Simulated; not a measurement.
# Au2I6Cs2, RPBE: a self-consistent calculation at fixed positions

Program: an electronic-structure code (development build), plane waves with its own PAW datasets. The cell is strained, with displaced atoms. It was generated, and needn't be a real material.

## Input

Lengths are in Å, energies in eV and positions fractional. Keys for the starting density, mixing and convergence are left out.

```yaml
crystal:
  lattice:
    - [-0.013887, 8.008211, -0.010046]
    - [7.973928, -0.013887, 0.054188]
    - [3.940472, 4.004493, -5.813213]
  atoms:
    - { symbol: Au, position: [0.96865, 0.028484, 0.026096] }
    - { symbol: Au, position: [0.558588, 0.544078, 0.928236] }
    - { symbol: I, position: [0.223027, 0.220842, 0.011579] }
    - { symbol: I, position: [0.237637, 0.757986, 0.000663] }
    - { symbol: I, position: [0.738809, 0.754829, 0.081794] }
    - { symbol: I, position: [0.746697, 0.203175, 0.037681] }
    - { symbol: I, position: [0.715507, 0.703002, 0.574747] }
    - { symbol: I, position: [0.247498, 0.253852, 0.468666] }
    - { symbol: Cs, position: [0.755921, 0.204077, 0.531092] }
    - { symbol: Cs, position: [0.222214, 0.791433, 0.490323] }
kpoints:
  mp_grid: { grid: [3, 3, 3], shift: [0.0, 0.0, 0.0] }
magnetization:
  spin_polarized: false
scf:
  occupations: { method: fermi_dirac }
  lower_state_search: "off"
hamiltonian:
  pseudopotentials: { kind: paw }
  xc: rpbe
basis:
  ecutwfc: 420
```

## Result

- Free energy: -82820.8393 eV per cell, -8282.0839 eV per atom (its zero depends on the PAW datasets)
- Energy extrapolated to zero smearing: -82820.8326 eV per cell
- Valence electrons: 158
- k-points at the start of the run: 14
- Spin: not polarised

Electrons near each atom are the smooth valence density's integral over a sphere (radii in Å: Au 1.40, I 1.40, Cs 1.40). The spheres may overlap, only waves up to 11 Å⁻¹ are summed, and the values aren't ionic charges.

| Atom | Electrons |
|---|---|
| Au 1 | 18.27 |
| Au 2 | 18.29 |
| I 3 | 15.22 |
| I 4 | 15.07 |
| I 5 | 15.17 |
| I 6 | 15.40 |
| I 7 | 15.79 |
| I 8 | 15.11 |
| Cs 9 | 6.70 |
| Cs 10 | 6.71 |

Long-wave Fourier components of the smooth valence density, as the integral over the cell of the density times exp(-iG·r), in electrons:

| h k l | d, Å | Re | Im |
|---|---|---|---|
| 0 1 0 | 6.625 | 7.66 | 1.90 |
| 1 0 1 | 6.611 | 2.10 | -2.41 |
| 1 0 0 | 6.595 | 1.57 | 9.23 |
| 0 1 1 | 6.542 | 3.15 | -10.5 |
| 0 0 1 | 5.835 | 46.9 | -2.59 |
| 1 -1 0 | 5.660 | 49.1 | 6.61 |
| 1 1 1 | 5.641 | 50.2 | 1.65 |
| 1 -1 1 | 4.086 | 13.3 | 10.1 |
| 1 1 0 | 4.071 | 11.6 | -14.4 |
| 1 -1 -1 | 4.040 | 7.25 | 4.96 |
| 1 1 2 | 4.040 | 19.4 | 5.46 |
| 2 0 1 | 4.004 | 12.7 | 3.99 |
| 0 2 1 | 3.987 | 13.2 | -5.34 |
| 0 1 -1 | 3.515 | 14.6 | 12.0 |

This state isn't known to be the ground state.
